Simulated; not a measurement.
# Ba3In2O6, PBE: a self-consistent calculation at fixed positions

Program: an electronic-structure code (development build), plane waves with its own PAW datasets. The cell is strained, with displaced atoms. It was generated, and needn't be a real material.

## Input

Lengths are in Å, energies in eV and positions fractional. Keys for the starting density, mixing and convergence are left out.

```yaml
crystal:
  lattice:
    - [-0.017055, 4.071129, 0.050355]
    - [4.146275, -0.017055, 0.015486]
    - [2.02447, 1.896517, -10.812509]
  atoms:
    - { symbol: Ba, position: [0.497134, 0.509884, 0.00023] }
    - { symbol: Ba, position: [0.317925, 0.322255, 0.36739] }
    - { symbol: Ba, position: [0.674676, 0.682109, 0.637192] }
    - { symbol: In, position: [0.098038, 0.104949, 0.79517] }
    - { symbol: In, position: [0.903476, 0.899441, 0.203688] }
    - { symbol: O, position: [0.582333, 0.082354, 0.830839] }
    - { symbol: O, position: [0.079452, 0.57561, 0.83093] }
    - { symbol: O, position: [0.418341, 0.924226, 0.165029] }
    - { symbol: O, position: [0.898085, 0.41162, 0.170207] }
    - { symbol: O, position: [0.20424, 0.203401, 0.598804] }
    - { symbol: O, position: [0.807019, 0.805335, 0.39858] }
kpoints:
  mp_grid: { grid: [5, 5, 2], shift: [0.5, 0.0, 0.0] }
magnetization:
  spin_polarized: false
scf:
  occupations: { method: fermi_dirac }
  lower_state_search: "off"
hamiltonian:
  pseudopotentials: { kind: paw }
  xc: pbe
basis:
  ecutwfc: 420
```

## Result

- Free energy: -32457.1618 eV per cell, -2950.6511 eV per atom (its zero depends on the PAW datasets)
- Energy extrapolated to zero smearing: -32457.1617 eV per cell
- Valence electrons: 92
- k-points at the start of the run: 26
- Spin: not polarised

Electrons near each atom are the smooth valence density's integral over a sphere (radii in Å: Ba 1.40, In 1.40, O 0.95). The spheres may overlap, only waves up to 11 Å⁻¹ are summed, and the values aren't ionic charges.

| Atom | Electrons |
|---|---|
| Ba 1 | 7.45 |
| Ba 2 | 7.41 |
| Ba 3 | 7.41 |
| In 4 | 11.88 |
| In 5 | 11.88 |
| O 6 | 5.70 |
| O 7 | 5.69 |
| O 8 | 5.70 |
| O 9 | 5.69 |
| O 10 | 5.61 |
| O 11 | 5.61 |

Long-wave Fourier components of the smooth valence density, as its integral over the cell times exp(-iG·r), in electrons:

| h k l | d, Å | Re | Im |
|---|---|---|---|
| 0 0 1 | 10.843 | 6.06 | 0.15 |
| 0 0 2 | 5.421 | -20.9 | -0.14 |
| 0 1 0 | 4.078 | 8.14 | -0.46 |
| 0 1 1 | 4.067 | 8.33 | -0.15 |
| 1 0 0 | 4.018 | 8.05 | 0.25 |
| 1 0 1 | 3.983 | 8.21 | 0.28 |
| 0 0 3 | 3.614 | -17.9 | -0.71 |
| 0 1 -1 | 3.608 | -9.79 | 0.68 |
| 0 1 2 | 3.585 | -9.89 | 0.07 |
| 1 0 -1 | 3.584 | -10.3 | 0.60 |
| 1 0 2 | 3.510 | -10.3 | 0.03 |
| 0 1 -2 | 3.008 | -15.0 | 0.78 |
| 1 0 -2 | 3.005 | -15.5 | -1.52 |
| 0 1 3 | 2.986 | -15.0 | 0.66 |

This state isn't known to be the ground state.
